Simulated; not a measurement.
# Sr6Ga2N6, r2SCAN: a self-consistent calculation at fixed positions

Program: an electronic-structure code (development build), plane waves with its own PAW datasets. The cell is a known structure type with other elements put in, at an estimated volume, with no exact symmetry. It was generated, and needn't be a real material.

## Input

Lengths are in Å, energies in eV and positions fractional. Keys for the starting density, mixing and convergence are left out.

```yaml
crystal:
  lattice:
    - [7.1549989, -0.06884539, -0.08377073]
    - [-3.63712073, 6.76193849, 0.26367273]
    - [-0.05975744, 0.18268605, 5.15340811]
  atoms:
    - { symbol: Sr, position: [0.360536, 0.25528, 0.256653] }
    - { symbol: Sr, position: [0.066749, 0.348657, 0.741254] }
    - { symbol: Sr, position: [0.712501, 0.080359, 0.241618] }
    - { symbol: Sr, position: [0.623664, 0.700574, 0.794392] }
    - { symbol: Sr, position: [0.918755, 0.641241, 0.25474] }
    - { symbol: Sr, position: [0.261663, 0.909589, 0.762214] }
    - { symbol: Ga, position: [0.317281, 0.65787, 0.27632] }
    - { symbol: Ga, position: [0.673535, 0.34529, 0.732224] }
    - { symbol: "N", position: [0.09515, 0.416813, 0.271624] }
    - { symbol: "N", position: [0.701723, 0.092056, 0.719407] }
    - { symbol: "N", position: [0.568482, 0.701973, 0.247971] }
    - { symbol: "N", position: [0.915852, 0.600723, 0.746327] }
    - { symbol: "N", position: [0.29755, 0.911662, 0.272595] }
    - { symbol: "N", position: [0.356233, 0.308547, 0.773608] }
kpoints:
  mp_grid: { grid: [3, 3, 4], shift: [0.5, 0.0, 0.5] }
magnetization:
  spin_polarized: false
scf:
  occupations: { method: fermi_dirac }
  lower_state_search: "off"
hamiltonian:
  pseudopotentials: { kind: paw }
  xc: r2scan
basis:
  ecutwfc: 500
```

## Result

- Free energy: -31228.0442 eV per cell, -2230.5746 eV per atom (its zero depends on the PAW datasets)
- Energy extrapolated to zero smearing: -31228.0430 eV per cell
- Valence electrons: 116
- k-points at the start of the run: 18
- Spin: not polarised

Electrons near each atom are the smooth valence density's integral over a sphere (radii in Å: Sr 1.40, Ga 1.40, N 1.02). The spheres may overlap, only waves up to 11 Å⁻¹ are summed, and the values aren't ionic charges.

| Atom | Electrons |
|---|---|
| Sr 1 | 8.18 |
| Sr 2 | 8.38 |
| Sr 3 | 8.18 |
| Sr 4 | 8.19 |
| Sr 5 | 8.24 |
| Sr 6 | 8.16 |
| Ga 7 | 13.66 |
| Ga 8 | 12.56 |
| N 9 | 4.92 |
| N 10 | 4.75 |
| N 11 | 5.02 |
| N 12 | 4.85 |
| N 13 | 4.83 |
| N 14 | 4.76 |

Long-wave Fourier components of the smooth valence density, as the integral over the cell of the density times exp(-iG·r), in electrons:

| h k l | d, Å | Re | Im |
|---|---|---|---|
| 0 1 0 | 6.715 | -15.0 | 0.29 |
| 1 -1 0 | 6.359 | -15.2 | -0.18 |
| 1 0 0 | 6.268 | -11.3 | -2.50 |
| 0 0 1 | 5.144 | -2.64 | -0.30 |
| 0 1 1 | 4.224 | 18.2 | -0.40 |
| 1 -1 -1 | 4.105 | -10.8 | -3.13 |
| 1 0 1 | 4.000 | -18.2 | 3.26 |
| 0 1 -1 | 3.955 | -15.6 | 3.26 |
| 1 0 -1 | 3.953 | 16.1 | -0.47 |
| 1 -1 1 | 3.901 | 19.4 | 2.14 |
| 1 -2 0 | 3.824 | -2.71 | -0.02 |
| 1 1 0 | 3.765 | -2.64 | -1.23 |
| 2 -1 0 | 3.576 | -5.33 | -3.00 |
| 0 2 0 | 3.357 | -14.3 | -2.38 |

This state isn't known to be the ground state.
